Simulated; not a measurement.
# Ti2Se2, LDA with spin-orbit coupling: a self-consistent calculation at fixed positions

Program: an electronic-structure code (development build), plane waves with its own PAW datasets. The cell is a known structure type with other elements put in, at an estimated volume. It was generated, and needn't be a real material.

## Input

Lengths are in Å, energies in eV and positions fractional. Keys for the starting density, mixing and convergence are left out.

```yaml
crystal:
  lattice:
    - [0.0, 5.90177, 5.90177]
    - [2.950885, 0.0, 2.950885]
    - [2.950885, 2.950885, 0.0]
  atoms:
    - { symbol: Ti, position: [0.0, 0.0, 0.0], spin: 1, spin_axis: [-0.02767, -0.02269, 0.99936] }
    - { symbol: Ti, position: [0.5, 0.0, 0.0], spin: 1, spin_axis: [-0.02767, -0.02269, 0.99936] }
    - { symbol: Se, position: [0.125, 0.25, 0.25] }
    - { symbol: Se, position: [0.625, 0.25, 0.25] }
kpoints:
  mp_grid: { grid: [3, 5, 5], shift: [0.0, 0.5, 0.5] }
magnetization:
  noncollinear: true
  spin_orbit: true
scf:
  occupations: { method: cold, width: 0.0295 }
hamiltonian:
  pseudopotentials: { kind: paw_fr }
  xc: lda
basis:
  ecutwfc: 420
```

## Result

- Free energy: -15669.5952 eV per cell, -3917.3988 eV per atom (its zero depends on the PAW datasets)
- Energy extrapolated to zero smearing: -15669.5957 eV per cell
- Valence electrons: 56
- k-points at the start of the run: 75
- Spin: spinor wavefunctions
- Total spin moment of the cell: about (-1.0, -0.3, 2.1) μB

Electrons near each atom are the smooth valence density's integral over a sphere (radii in Å: Ti 1.40, Se 1.40). The spheres may overlap, only waves up to 11 Å⁻¹ are summed, and the values aren't ionic charges. The spin moments are the program's own, under a smooth weight round each atom that overlaps its neighbours', so an atom can show some of a neighbour's spin and they needn't add up to the total.

| Atom | Electrons | Spin moment (x, y, z), μB |
|---|---|---|
| Ti 1 | 10.85 | -0.35, -0.12, 0.76 |
| Ti 2 | 10.85 | -0.35, -0.12, 0.76 |
| Se 3 | 15.17 | -0.01, 0.00, 0.01 |
| Se 4 | 15.17 | -0.01, 0.00, 0.01 |

Long-wave Fourier components of the smooth valence density, as its integral over the cell times exp(-iG·r), in electrons:

| h k l | d, Å | Re | Im |
|---|---|---|---|
| 0 0 1 | 3.407 | 15.9 | -23.5 |
| 0 1 0 | 3.407 | 15.9 | -23.5 |
| 2 0 0 | 3.407 | 15.9 | -23.5 |
| 2 1 1 | 3.407 | 15.9 | 23.5 |
| 0 1 1 | 2.951 | -7.19 | 0.00 |
| 2 0 1 | 2.951 | -7.19 | 0.00 |
| 2 1 0 | 2.951 | -7.19 | 0.00 |
| 0 1 -1 | 2.087 | 26.5 | 0.00 |
| 2 0 -1 | 2.087 | 26.6 | 0.00 |
| 2 1 2 | 2.087 | 26.5 | 0.00 |
| 2 2 1 | 2.087 | 26.5 | 0.00 |
| 2 -1 0 | 2.087 | 26.6 | 0.00 |
| 4 1 1 | 2.087 | 26.6 | 0.00 |
| 0 1 2 | 1.780 | 8.24 | 13.6 |

This state isn't known to be the ground state.
